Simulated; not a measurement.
# KVO6C2, PBE +U: a self-consistent calculation at fixed positions

Program: an electronic-structure code (development build), plane waves with its own PAW datasets. The cell is a known structure type with other elements put in, at an estimated volume. It was generated, and needn't be a real material.

## Input

Lengths are in Å, energies in eV and positions fractional. Keys for the starting density, mixing and convergence are left out.

```yaml
crystal:
  lattice:
    - [2.50113441, 4.33208531, 0.0]
    - [-2.50113441, 4.33208531, 0.0]
    - [0.0, -2.88805688, 5.58492321]
  atoms:
    - { symbol: K, position: [0.5, 0.5, 0.5] }
    - { symbol: V, position: [0.0, 0.0, 0.0] }
    - { symbol: O, position: [0.11148, 0.1115, 0.77322] }
    - { symbol: O, position: [0.55024, 0.11148, 0.77322] }
    - { symbol: O, position: [0.1115, 0.55024, 0.77322] }
    - { symbol: O, position: [0.44976, 0.8885, 0.22678] }
    - { symbol: O, position: [0.8885, 0.88852, 0.22678] }
    - { symbol: O, position: [0.88852, 0.44976, 0.22678] }
    - { symbol: C, position: [0.26077, 0.26077, 0.78231] }
    - { symbol: C, position: [0.73923, 0.73923, 0.21769] }
kpoints:
  mp_grid: { grid: [4, 4, 3], shift: [0.0, 0.0, 0.5] }
magnetization:
  spin_polarized: true
scf:
  occupations: { method: fermi_dirac }
hamiltonian:
  pseudopotentials: { kind: paw }
  xc: pbe
  hubbard:
    projectors: all-electron-atomic
    sites:
      - { species: V, l: d, u_eff: 4.42 }
      - { species: O, l: p, u_eff: 3.07 }
basis:
  ecutwfc: 420
```

## Result

- Free energy: -8351.5586 eV per cell, -835.1559 eV per atom (its zero depends on the PAW datasets)
- Energy extrapolated to zero smearing: -8351.5586 eV per cell
- Valence electrons: 66
- k-points at the start of the run: 17
- Spin: collinear
- Total spin moment of the cell: about 2.0 μB

Electrons near each atom are the smooth valence density's integral over a sphere (radii in Å: K 1.40, V 1.40, O 0.95, C 1.06). The spheres may overlap, only waves up to 11 Å⁻¹ are summed, and the values aren't ionic charges. The spin moments are the program's own, from other spheres that don't overlap.

| Atom | Electrons | Spin moment, μB |
|---|---|---|
| K 1 | 7.84 | 0.00 |
| V 2 | 12.16 | 1.62 |
| O 3 | 6.04 | 0.00 |
| O 4 | 6.03 | -0.01 |
| O 5 | 6.03 | -0.01 |
| O 6 | 6.03 | -0.01 |
| O 7 | 6.04 | 0.00 |
| O 8 | 6.03 | -0.01 |
| C 9 | 6.13 | 0.00 |
| C 10 | 6.13 | 0.00 |

Long-wave Fourier components of the smooth valence density, as its integral over the cell times exp(-iG·r), in electrons:

| h k l | d, Å | Re | Im |
|---|---|---|---|
| 0 0 1 | 5.585 | 9.64 | 0.00 |
| 1 0 0 | 4.194 | 9.08 | 0.00 |
| 0 1 0 | 4.194 | 9.08 | 0.00 |
| 1 1 -1 | 4.194 | 9.06 | 0.00 |
| 1 0 -1 | 3.848 | 1.64 | 0.00 |
| 0 1 -1 | 3.848 | 1.64 | 0.00 |
| 1 1 0 | 3.848 | 1.70 | 0.00 |
| 1 0 1 | 3.011 | 26.5 | 0.00 |
| 0 1 1 | 3.011 | 26.5 | 0.00 |
| 1 1 -2 | 3.011 | 26.4 | 0.00 |
| 0 0 2 | 2.792 | -15.7 | 0.00 |
| 1 0 -2 | 2.651 | -5.15 | 0.00 |
| 0 1 -2 | 2.651 | -5.15 | 0.00 |
| 1 1 1 | 2.651 | -5.03 | 0.00 |

This state isn't known to be the ground state.
